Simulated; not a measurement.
# Tb3Pd3Bi3, a composed functional: a self-consistent calculation at fixed positions

Program: an electronic-structure code (development build), plane waves with its own PAW datasets. The cell is a known structure type with other elements put in, then strained and with its atoms displaced. It was generated, and needn't be a real material.

## Input

Lengths are in Å, energies in eV and positions fractional. Keys for the starting density, mixing and convergence are left out.

```yaml
crystal:
  lattice:
    - [3.977149, 6.617963, -0.052722]
    - [-4.065728, 6.669104, -0.158344]
    - [0.051387, -0.059286, 4.007669]
  atoms:
    - { symbol: Tb, position: [0.577928, 0.397558, 0.435469] }
    - { symbol: Tb, position: [0.3799, 0.040433, 0.530802] }
    - { symbol: Tb, position: [0.034499, 0.559886, 0.525807] }
    - { symbol: Pd, position: [0.991926, 0.00324, 0.463964] }
    - { symbol: Bi, position: [0.228622, 0.756132, 0.927283] }
    - { symbol: Bi, position: [0.813089, 0.973998, 0.998443] }
    - { symbol: Bi, position: [0.016457, 0.237079, 0.952231] }
    - { symbol: Pd, position: [0.327011, 0.365525, 0.963801] }
    - { symbol: Pd, position: [0.722138, 0.615653, 0.990336] }
kpoints:
  mp_grid: { grid: [3, 3, 5], shift: [0.5, 0.0, 0.0] }
magnetization:
  spin_polarized: false
scf:
  occupations: { method: fermi_dirac }
  lower_state_search: "off"
hamiltonian:
  pseudopotentials: { kind: paw }
  xc: { exchange: { slater: 0.56, rpbe: 0.44 }, correlation: pbe }
basis:
  ecutwfc: 420
```

## Result

- Free energy: -86506.2199 eV per cell, -9611.8022 eV per atom (its zero depends on the PAW datasets)
- Energy extrapolated to zero smearing: -86504.9307 eV per cell
- Valence electrons: 156
- k-points at the start of the run: 23
- Spin: not polarised

Electrons near each atom are the smooth valence density's integral over a sphere (radii in Å: Tb 1.40, Pd 1.40, Bi 1.40). The spheres may overlap, only waves up to 11 Å⁻¹ are summed, and the values aren't ionic charges.

| Atom | Electrons |
|---|---|
| Tb 1 | 16.85 |
| Tb 2 | 16.84 |
| Tb 3 | 16.96 |
| Pd 4 | 17.75 |
| Bi 5 | 13.03 |
| Bi 6 | 13.14 |
| Bi 7 | 13.05 |
| Pd 8 | 17.41 |
| Pd 9 | 17.18 |

Long-wave Fourier components of the smooth valence density, as its integral over the cell times exp(-iG·r), in electrons:

| h k l | d, Å | Re | Im |
|---|---|---|---|
| 0 1 0 | 6.916 | -5.34 | -7.76 |
| 1 0 0 | 6.841 | 14.9 | -7.02 |
| 1 1 0 | 6.641 | 5.43 | 6.67 |
| 1 -1 0 | 4.020 | 20.5 | -14.2 |
| 0 0 1 | 4.005 | 2.70 | 7.96 |
| 1 2 0 | 3.899 | 14.9 | -6.06 |
| 2 1 0 | 3.858 | 14.9 | 8.16 |
| 0 1 -1 | 3.524 | -8.64 | 6.52 |
| 1 1 -1 | 3.477 | -4.89 | 7.83 |
| 1 0 1 | 3.466 | 10.4 | 9.75 |
| 0 2 0 | 3.458 | 27.6 | -1.13 |
| 1 0 -1 | 3.447 | -10.9 | 2.64 |
| 2 0 0 | 3.420 | 6.56 | 6.42 |
| 0 1 1 | 3.410 | -14.4 | 5.49 |

This state isn't known to be the ground state.
